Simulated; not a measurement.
# Mg3In3Lu3, a composed functional: a self-consistent calculation at fixed positions

Program: an electronic-structure code (development build), plane waves with its own PAW datasets. The cell is a known structure type with other elements put in, at an estimated volume. It was generated, and needn't be a real material.

## Input

Lengths are in Å, energies in eV and positions fractional. Keys for the starting density, mixing and convergence are left out.

```yaml
crystal:
  lattice:
    - [3.78426, 6.554528, 0.0]
    - [-3.78426, 6.554528, 0.0]
    - [0.0, 0.0, 4.591802]
  atoms:
    - { symbol: Mg, position: [0.2444, 0.7556, 0.5] }
    - { symbol: Mg, position: [0.7556, 0.0, 0.5] }
    - { symbol: Mg, position: [0.0, 0.2444, 0.5] }
    - { symbol: In, position: [0.0, 0.0, 0.0] }
    - { symbol: In, position: [0.3333, 0.3334, 0.5] }
    - { symbol: In, position: [0.6667, 0.6666, 0.5] }
    - { symbol: Lu, position: [0.57582, 0.42418, 0.0] }
    - { symbol: Lu, position: [0.42418, 0.0, 0.0] }
    - { symbol: Lu, position: [0.0, 0.57582, 0.0] }
kpoints:
  mp_grid: { grid: [3, 3, 4], shift: [0.0, 0.0, 0.0] }
magnetization:
  spin_polarized: false
scf:
  occupations: { method: fermi_dirac }
  lower_state_search: "off"
hamiltonian:
  pseudopotentials: { kind: paw }
  xc: { exchange: r2scan, correlation: pbesol }
basis:
  ecutwfc: 500
```

## Result

- Free energy: -66916.8686 eV per cell, -7435.2076 eV per atom (its zero depends on the PAW datasets)
- Energy extrapolated to zero smearing: -66916.8378 eV per cell
- Valence electrons: 144
- k-points at the start of the run: 12
- Spin: not polarised

Electrons near each atom are the smooth valence density's integral over a sphere (radii in Å: Mg 1.40, In 1.40, Lu 1.40). The spheres may overlap, only waves up to 11 Å⁻¹ are summed, and the values aren't ionic charges.

| Atom | Electrons |
|---|---|
| Mg 1 | 8.93 |
| Mg 2 | 8.93 |
| Mg 3 | 8.93 |
| In 4 | 11.63 |
| In 5 | 11.67 |
| In 6 | 11.67 |
| Lu 7 | 22.70 |
| Lu 8 | 22.70 |
| Lu 9 | 22.70 |

Long-wave Fourier components of the smooth valence density, as its integral over the cell times exp(-iG·r), in electrons:

| h k l | d, Å | Re | Im |
|---|---|---|---|
| 0 1 0 | 6.554 | -7.94 | 0.00 |
| 1 0 0 | 6.554 | -7.93 | 0.00 |
| 1 1 0 | 6.554 | -7.93 | 0.00 |
| 0 0 1 | 4.592 | 26.9 | 0.00 |
| 1 -1 0 | 3.784 | -2.84 | -18.2 |
| 1 2 0 | 3.784 | -2.84 | -18.2 |
| 2 1 0 | 3.784 | -2.84 | 18.2 |
| 0 1 1 | 3.761 | -5.05 | 0.00 |
| 0 1 -1 | 3.761 | -5.05 | 0.00 |
| 1 0 1 | 3.761 | -5.06 | 0.00 |
| 1 0 -1 | 3.761 | -5.06 | 0.00 |
| 1 1 1 | 3.761 | -5.06 | 0.00 |
| 1 1 -1 | 3.761 | -5.06 | 0.00 |
| 0 2 0 | 3.277 | 31.3 | 0.00 |

This state isn't known to be the ground state.
